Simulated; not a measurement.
# Sb2W, RPBE: a self-consistent calculation at fixed positions

Program: an electronic-structure code (development build), plane waves with its own PAW datasets. The cell is a known structure type with other elements put in, at an estimated volume. It was generated, and needn't be a real material.

## Input

Lengths are in Å, energies in eV and positions fractional. Keys for the starting density, mixing and convergence are left out.

```yaml
crystal:
  lattice:
    - [0.0, 3.67366734, 0.0]
    - [3.67366734, 0.0, 0.0]
    - [1.83683367, 1.83683367, -4.53233222]
  atoms:
    - { symbol: Sb, position: [0.3333, 0.3333, 0.3334] }
    - { symbol: Sb, position: [0.6667, 0.6667, 0.6666] }
    - { symbol: W, position: [0.0, 0.0, 0.0] }
kpoints:
  mp_grid: { grid: [5, 5, 4], shift: [0.5, 0.5, 0.5] }
magnetization:
  spin_polarized: false
scf:
  occupations: { method: fermi_dirac, width: 0.0208 }
  lower_state_search: "off"
hamiltonian:
  pseudopotentials: { kind: paw }
  xc: rpbe
basis:
  ecutwfc: 420
```

## Result

- Free energy: -23381.5074 eV per cell, -7793.8358 eV per atom (its zero depends on the PAW datasets)
- Energy extrapolated to zero smearing: -23381.5063 eV per cell
- Valence electrons: 44
- k-points at the start of the run: 30
- Spin: not polarised

Electrons near each atom are the smooth valence density's integral over a sphere (radii in Å: Sb 1.40, W 1.40). The spheres may overlap, only waves up to 11 Å⁻¹ are summed, and the values aren't ionic charges.

| Atom | Electrons |
|---|---|
| Sb 1 | 13.25 |
| Sb 2 | 13.25 |
| W 3 | 12.22 |

Long-wave Fourier components of the smooth valence density, as its integral over the cell times exp(-iG·r), in electrons:

| h k l | d, Å | Re | Im |
|---|---|---|---|
| 0 0 1 | 4.532 | -1.19 | 0.00 |
| 0 1 0 | 3.405 | -1.40 | 0.00 |
| 0 1 1 | 3.405 | -1.40 | 0.00 |
| 1 0 0 | 3.405 | -1.40 | 0.00 |
| 1 0 1 | 3.405 | -1.40 | 0.00 |
| 1 1 1 | 2.598 | 21.6 | 0.00 |
| 1 -1 0 | 2.598 | 21.6 | 0.00 |
| 0 1 -1 | 2.334 | 19.1 | 0.00 |
| 1 0 -1 | 2.334 | 19.1 | 0.00 |
| 0 1 2 | 2.334 | 19.1 | 0.00 |
| 1 0 2 | 2.334 | 19.1 | 0.00 |
| 0 0 2 | 2.266 | -2.01 | 0.00 |
| 1 1 0 | 2.254 | -1.94 | 0.00 |
| 1 1 2 | 2.254 | -1.94 | 0.00 |

This state isn't known to be the ground state.
